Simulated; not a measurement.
# Fe4Li4N4, PBE: a self-consistent calculation at fixed positions

Program: an electronic-structure code (development build), plane waves with its own PAW datasets. The cell is a known structure type with other elements put in, at an estimated volume. It was generated, and needn't be a real material.

## Input

Lengths are in Å, energies in eV and positions fractional. Keys for the starting density, mixing and convergence are left out.

```yaml
crystal:
  lattice:
    - [4.780995, 0.0, 0.0]
    - [0.0, 5.012673, 0.0]
    - [1.282181, 0.0, 5.015432]
  atoms:
    - { symbol: Fe, position: [0.68802, 0.39152, 0.392] }
    - { symbol: Fe, position: [0.81198, 0.89152, 0.108] }
    - { symbol: Fe, position: [0.31198, 0.60848, 0.608] }
    - { symbol: Fe, position: [0.18802, 0.10848, 0.892] }
    - { symbol: Li, position: [0.23485, 0.54156, 0.08928] }
    - { symbol: Li, position: [0.26515, 0.04156, 0.41072] }
    - { symbol: Li, position: [0.76515, 0.45844, 0.91072] }
    - { symbol: Li, position: [0.73485, 0.95844, 0.58928] }
    - { symbol: "N", position: [0.95138, 0.19521, 0.1993] }
    - { symbol: "N", position: [0.54862, 0.69521, 0.3007] }
    - { symbol: "N", position: [0.04862, 0.80479, 0.8007] }
    - { symbol: "N", position: [0.45138, 0.30479, 0.6993] }
kpoints:
  mp_grid: { grid: [4, 4, 4], shift: [0.5, 0.5, 0.0] }
magnetization:
  spin_polarized: false
scf:
  occupations: { method: fermi_dirac }
  lower_state_search: "off"
hamiltonian:
  pseudopotentials: { kind: paw }
  xc: pbe
basis:
  ecutwfc: 420
```

## Result

- Free energy: -20278.6761 eV per cell, -1689.8897 eV per atom (its zero depends on the PAW datasets)
- Energy extrapolated to zero smearing: -20278.5458 eV per cell
- Valence electrons: 96
- k-points at the start of the run: 16
- Spin: not polarised

Electrons near each atom are the smooth valence density's integral over a sphere (radii in Å: Fe 1.40, Li 1.40, N 1.02). The spheres may overlap, only waves up to 11 Å⁻¹ are summed, and the values aren't ionic charges.

| Atom | Electrons |
|---|---|
| Fe 1 | 17.58 |
| Fe 2 | 17.58 |
| Fe 3 | 17.58 |
| Fe 4 | 17.58 |
| Li 5 | 3.15 |
| Li 6 | 3.15 |
| Li 7 | 3.15 |
| Li 8 | 3.15 |
| N 9 | 5.24 |
| N 10 | 5.24 |
| N 11 | 5.24 |
| N 12 | 5.24 |

Long-wave Fourier components of the smooth valence density, as its integral over the cell times exp(-iG·r), in electrons:

| h k l | d, Å | Re | Im |
|---|---|---|---|
| 1 0 1 | 3.921 | 50.9 | 0.00 |
| 0 1 1 | 3.546 | 25.0 | 0.00 |
| 0 1 -1 | 3.546 | 25.0 | 0.00 |
| 1 1 0 | 3.402 | 18.3 | 0.00 |
| 1 -1 0 | 3.402 | 18.3 | 0.00 |
| 1 1 1 | 3.088 | -22.8 | 0.00 |
| 1 -1 1 | 3.088 | 22.8 | 0.00 |
| 1 0 -1 | 3.047 | -8.36 | 0.00 |
| 1 1 -1 | 2.604 | -12.8 | 0.00 |
| 1 -1 -1 | 2.604 | 12.8 | 0.00 |
| 0 0 2 | 2.508 | 2.41 | 0.00 |
| 0 2 0 | 2.506 | 5.35 | 0.00 |
| 2 0 0 | 2.316 | -25.0 | 0.00 |
| 0 1 2 | 2.243 | 18.9 | 0.00 |

This state isn't known to be the ground state.
